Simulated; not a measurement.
# RhCuCa2, PBE: a self-consistent calculation at fixed positions

Program: an electronic-structure code (development build), plane waves with its own PAW datasets. The cell is a known structure type with other elements put in, then strained and with its atoms displaced. It was generated, and needn't be a real material.

## Input

Lengths are in Å, energies in eV and positions fractional. Keys for the starting density, mixing and convergence are left out.

```yaml
crystal:
  lattice:
    - [3.867419, -0.003608, 0.050245]
    - [-1.936834, 3.261653, -0.030875]
    - [0.095574, -2.185589, 7.284282]
  atoms:
    - { symbol: Rh, position: [0.515176, 0.015155, 0.499583] }
    - { symbol: Cu, position: [0.002499, 0.000371, 0.00147] }
    - { symbol: Ca, position: [0.104818, 0.22477, 0.336089] }
    - { symbol: Ca, position: [0.894367, 0.777085, 0.662285] }
kpoints:
  mp_grid: { grid: [6, 6, 3], shift: [0.0, 0.5, 0.0] }
magnetization:
  spin_polarized: false
scf:
  occupations: { method: fermi_dirac }
  lower_state_search: "off"
hamiltonian:
  pseudopotentials: { kind: paw }
  xc: pbe
basis:
  ecutwfc: 420
```

## Result

- Free energy: -16658.3317 eV per cell, -4164.5829 eV per atom (its zero depends on the PAW datasets)
- Energy extrapolated to zero smearing: -16658.3095 eV per cell
- Valence electrons: 56
- k-points at the start of the run: 54
- Spin: not polarised

Electrons near each atom are the smooth valence density's integral over a sphere (radii in Å: Rh 1.40, Cu 1.40, Ca 1.40). The spheres may overlap, only waves up to 11 Å⁻¹ are summed, and the values aren't ionic charges.

| Atom | Electrons |
|---|---|
| Rh 1 | 16.71 |
| Cu 2 | 18.26 |
| Ca 3 | 9.02 |
| Ca 4 | 9.02 |

Long-wave Fourier components of the smooth valence density, as its integral over the cell times exp(-iG·r), in electrons:

| h k l | d, Å | Re | Im |
|---|---|---|---|
| 0 0 1 | 7.279 | -6.79 | -0.26 |
| 0 0 2 | 3.639 | 22.3 | -0.29 |
| 1 0 0 | 3.295 | 13.1 | 0.90 |
| 1 -1 0 | 3.279 | 12.4 | -0.12 |
| 0 1 -1 | 3.226 | 12.7 | 1.13 |
| 1 -1 1 | 3.205 | 28.8 | -0.28 |
| 1 0 -1 | 3.161 | 27.5 | -1.21 |
| 0 1 0 | 3.121 | 27.9 | -1.12 |
| 1 0 1 | 2.865 | 14.4 | -1.39 |
| 1 -1 -1 | 2.812 | 14.0 | -0.12 |
| 0 1 -2 | 2.803 | 14.0 | -0.62 |
| 1 -1 2 | 2.678 | -5.60 | -0.67 |
| 1 0 -2 | 2.619 | -4.94 | 1.07 |
| 0 1 1 | 2.608 | -5.09 | 0.73 |

This state isn't known to be the ground state.
